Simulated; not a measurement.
# Sr2FC2, r2SCAN: a self-consistent calculation at fixed positions

Program: an electronic-structure code (development build), plane waves with its own PAW datasets. The cell is a known structure type with other elements put in, then strained and with its atoms displaced. It was generated, and needn't be a real material.

## Input

Lengths are in Å, energies in eV and positions fractional. Keys for the starting density, mixing and convergence are left out.

```yaml
crystal:
  lattice:
    - [-3.060243, 2.872353, 2.998816]
    - [3.068284, -2.896284, 3.030781]
    - [3.073831, 2.909873, -3.022742]
  atoms:
    - { symbol: Sr, position: [0.753647, 0.252901, 0.521928] }
    - { symbol: Sr, position: [0.231807, 0.724263, 0.489391] }
    - { symbol: F, position: [0.516337, 0.506248, 0.012896] }
    - { symbol: C, position: [0.904538, 0.899331, 0.00534] }
    - { symbol: C, position: [0.089715, 0.08015, 0.974034] }
kpoints:
  mp_grid: { grid: [4, 4, 4], shift: [0.0, 0.5, 0.5] }
magnetization:
  spin_polarized: false
scf:
  occupations: { method: methfessel_paxton, width: 0.0164 }
  lower_state_search: "off"
hamiltonian:
  pseudopotentials: { kind: paw }
  xc: r2scan
basis:
  ecutwfc: 500
```

## Result

- Free energy: -8420.7439 eV per cell, -1684.1488 eV per atom (its zero depends on the PAW datasets)
- Energy extrapolated to zero smearing: -8420.7439 eV per cell
- Valence electrons: 35
- k-points at the start of the run: 32
- Spin: not polarised

Electrons near each atom are the smooth valence density's integral over a sphere (radii in Å: Sr 1.40, F 0.96, C 1.06). The spheres may overlap, only waves up to 11 Å⁻¹ are summed, and the values aren't ionic charges.

| Atom | Electrons |
|---|---|
| Sr 1 | 8.09 |
| Sr 2 | 8.08 |
| F 3 | 6.65 |
| C 4 | 4.29 |
| C 5 | 4.30 |

Long-wave Fourier components of the smooth valence density, as its integral over the cell times exp(-iG·r), in electrons:

| h k l | d, Å | Re | Im |
|---|---|---|---|
| 0 1 0 | 4.309 | -2.15 | 0.51 |
| 1 0 -1 | 4.297 | -1.08 | -0.06 |
| 0 0 1 | 4.220 | -0.07 | 0.36 |
| 1 -1 0 | 4.200 | -0.06 | -0.37 |
| 0 1 -1 | 4.190 | -1.64 | -0.29 |
| 1 0 0 | 4.156 | -0.23 | 0.78 |
| 1 -1 -1 | 3.071 | 20.3 | -0.36 |
| 1 1 -1 | 3.015 | -1.85 | -1.68 |
| 1 -1 1 | 2.891 | 19.1 | -1.25 |
| 1 0 -2 | 2.479 | -3.36 | -0.71 |
| 0 1 1 | 2.476 | -0.25 | 1.07 |
| 1 -2 0 | 2.475 | -1.03 | -0.32 |
| 2 -1 -1 | 2.464 | -2.53 | 0.10 |
| 0 2 -1 | 2.458 | 12.7 | 1.30 |

This state isn't known to be the ground state.
